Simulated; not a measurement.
# N4P2Li2, r2SCAN: a self-consistent calculation at fixed positions

Program: an electronic-structure code (development build), plane waves with its own PAW datasets. The cell matches entry 1540914 of the Crystallography Open Database, at 1.037 times its volume per atom.

## Input

Lengths are in Å, energies in eV and positions fractional. Keys for the starting density, mixing and convergence are left out.

```yaml
crystal:
  lattice:
    - [0.0, 4.63018, 0.0]
    - [4.63018, 0.0, 0.0]
    - [2.31509, 2.31509, -3.601926]
  atoms:
    - { symbol: "N", position: [0.375, 0.2949, 0.75] }
    - { symbol: "N", position: [0.7051, 0.125, 0.25] }
    - { symbol: "N", position: [0.875, 0.9551, 0.75] }
    - { symbol: "N", position: [0.0449, 0.625, 0.25] }
    - { symbol: P, position: [0.0, 0.0, 0.0] }
    - { symbol: P, position: [0.75, 0.25, 0.5] }
    - { symbol: Li, position: [0.5, 0.5, 0.0] }
    - { symbol: Li, position: [0.25, 0.75, 0.5] }
kpoints:
  mp_grid: { grid: [5, 5, 5], shift: [0.0, 0.0, 0.0] }
magnetization:
  spin_polarized: false
scf:
  occupations: { method: fermi_dirac }
  lower_state_search: "off"
hamiltonian:
  pseudopotentials: { kind: paw }
  xc: r2scan
basis:
  ecutwfc: 500
```

## Result

- Free energy: -3475.4635 eV per cell, -434.4329 eV per atom (its zero depends on the PAW datasets)
- Energy extrapolated to zero smearing: -3475.4635 eV per cell
- Valence electrons: 36
- k-points at the start of the run: 18
- Spin: not polarised

Electrons near each atom are the smooth valence density's integral over a sphere (radii in Å: N 1.02, P 1.39, Li 1.40). The spheres may overlap, only waves up to 11 Å⁻¹ are summed, and the values aren't ionic charges.

| Atom | Electrons |
|---|---|
| N 1 | 5.33 |
| N 2 | 5.33 |
| N 3 | 5.33 |
| N 4 | 5.33 |
| P 5 | 7.37 |
| P 6 | 7.37 |
| Li 7 | 3.19 |
| Li 8 | 3.19 |

Long-wave Fourier components of the smooth valence density, as its integral over the cell times exp(-iG·r), in electrons:

| h k l | d, Å | Re | Im |
|---|---|---|---|
| 0 1 0 | 3.895 | 3.06 | -3.06 |
| 1 0 0 | 3.895 | 3.06 | 3.06 |
| 0 1 1 | 3.895 | 3.06 | 3.06 |
| 1 0 1 | 3.895 | 3.06 | -3.06 |
| 1 1 0 | 2.423 | 5.01 | 10.1 |
| 1 1 2 | 2.423 | 5.01 | -10.1 |
| 1 -1 1 | 2.423 | 5.01 | 10.1 |
| 1 -1 -1 | 2.423 | 5.01 | -10.1 |
| 0 2 1 | 2.315 | -3.57 | 0.00 |
| 2 0 1 | 2.315 | -3.57 | 0.00 |
| 0 1 -1 | 2.132 | -2.77 | -2.77 |
| 1 0 -1 | 2.132 | -2.77 | 2.77 |
| 0 1 2 | 2.132 | -2.77 | 2.77 |
| 1 0 2 | 2.132 | -2.77 | -2.77 |

This state isn't known to be the ground state.
